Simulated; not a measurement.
# B8H2Be2, r2SCAN: a self-consistent calculation at fixed positions

Program: an electronic-structure code (development build), plane waves with its own PAW datasets. The cell is a known structure type with other elements put in, at an estimated volume. It was generated, and needn't be a real material.

## Input

Lengths are in Å, energies in eV and positions fractional. Keys for the starting density, mixing and convergence are left out.

```yaml
crystal:
  lattice:
    - [3.125145, 4.034575, 0.0]
    - [3.125145, -4.034575, 0.0]
    - [0.0, 0.0, -3.150628]
  atoms:
    - { symbol: B, position: [0.379, 0.379, 0.5] }
    - { symbol: B, position: [0.621, 0.621, 0.5] }
    - { symbol: H, position: [0.1708, 0.1708, 0.0] }
    - { symbol: H, position: [0.8292, 0.8292, 0.0] }
    - { symbol: B, position: [0.093, 0.907, 0.5] }
    - { symbol: B, position: [0.907, 0.093, 0.5] }
    - { symbol: B, position: [0.389, 0.079, 0.5] }
    - { symbol: B, position: [0.611, 0.921, 0.5] }
    - { symbol: B, position: [0.079, 0.389, 0.5] }
    - { symbol: B, position: [0.921, 0.611, 0.5] }
    - { symbol: Be, position: [0.3021, 0.6979, 0.0] }
    - { symbol: Be, position: [0.6979, 0.3021, 0.0] }
kpoints:
  mp_grid: { grid: [4, 4, 6], shift: [0.5, 0.5, 0.5] }
magnetization:
  spin_polarized: false
scf:
  occupations: { method: fermi_dirac, width: 0.0847 }
  lower_state_search: "off"
hamiltonian:
  pseudopotentials: { kind: paw }
  xc: r2scan
basis:
  ecutwfc: 500
```

## Result

- Free energy: -1456.8370 eV per cell, -121.4031 eV per atom (its zero depends on the PAW datasets)
- Energy extrapolated to zero smearing: -1456.7876 eV per cell
- Valence electrons: 30
- k-points at the start of the run: 18
- Spin: not polarised

Electrons near each atom are the smooth valence density's integral over a sphere (radii in Å: B 1.15, H 0.66, Be 1.31). The spheres may overlap, only waves up to 11 Å⁻¹ are summed, and the values aren't ionic charges.

| Atom | Electrons |
|---|---|
| B 1 | 3.89 |
| B 2 | 3.89 |
| H 3 | 0.48 |
| H 4 | 0.48 |
| B 5 | 3.81 |
| B 6 | 3.81 |
| B 7 | 3.82 |
| B 8 | 3.82 |
| B 9 | 3.82 |
| B 10 | 3.82 |
| Be 11 | 1.73 |
| Be 12 | 1.73 |

Long-wave Fourier components of the smooth valence density, as its integral over the cell times exp(-iG·r), in electrons:

| h k l | d, Å | Re | Im |
|---|---|---|---|
| 0 1 0 | 4.941 | 0.98 | 0.00 |
| 1 0 0 | 4.941 | 0.98 | 0.00 |
| 1 -1 0 | 4.035 | 2.70 | 0.00 |
| 0 0 1 | 3.151 | -10.6 | 0.00 |
| 1 1 0 | 3.125 | -2.52 | 0.00 |
| 0 1 1 | 2.657 | -0.20 | 0.00 |
| 0 1 -1 | 2.657 | -0.20 | 0.00 |
| 1 0 1 | 2.657 | -0.20 | 0.00 |
| 1 0 -1 | 2.657 | -0.20 | 0.00 |
| 1 -1 1 | 2.483 | -0.84 | 0.00 |
| 1 -1 -1 | 2.483 | -0.84 | 0.00 |
| 1 -2 0 | 2.471 | -1.51 | 0.00 |
| 2 -1 0 | 2.471 | -1.51 | 0.00 |
| 0 2 0 | 2.471 | 1.63 | 0.00 |

This state isn't known to be the ground state.
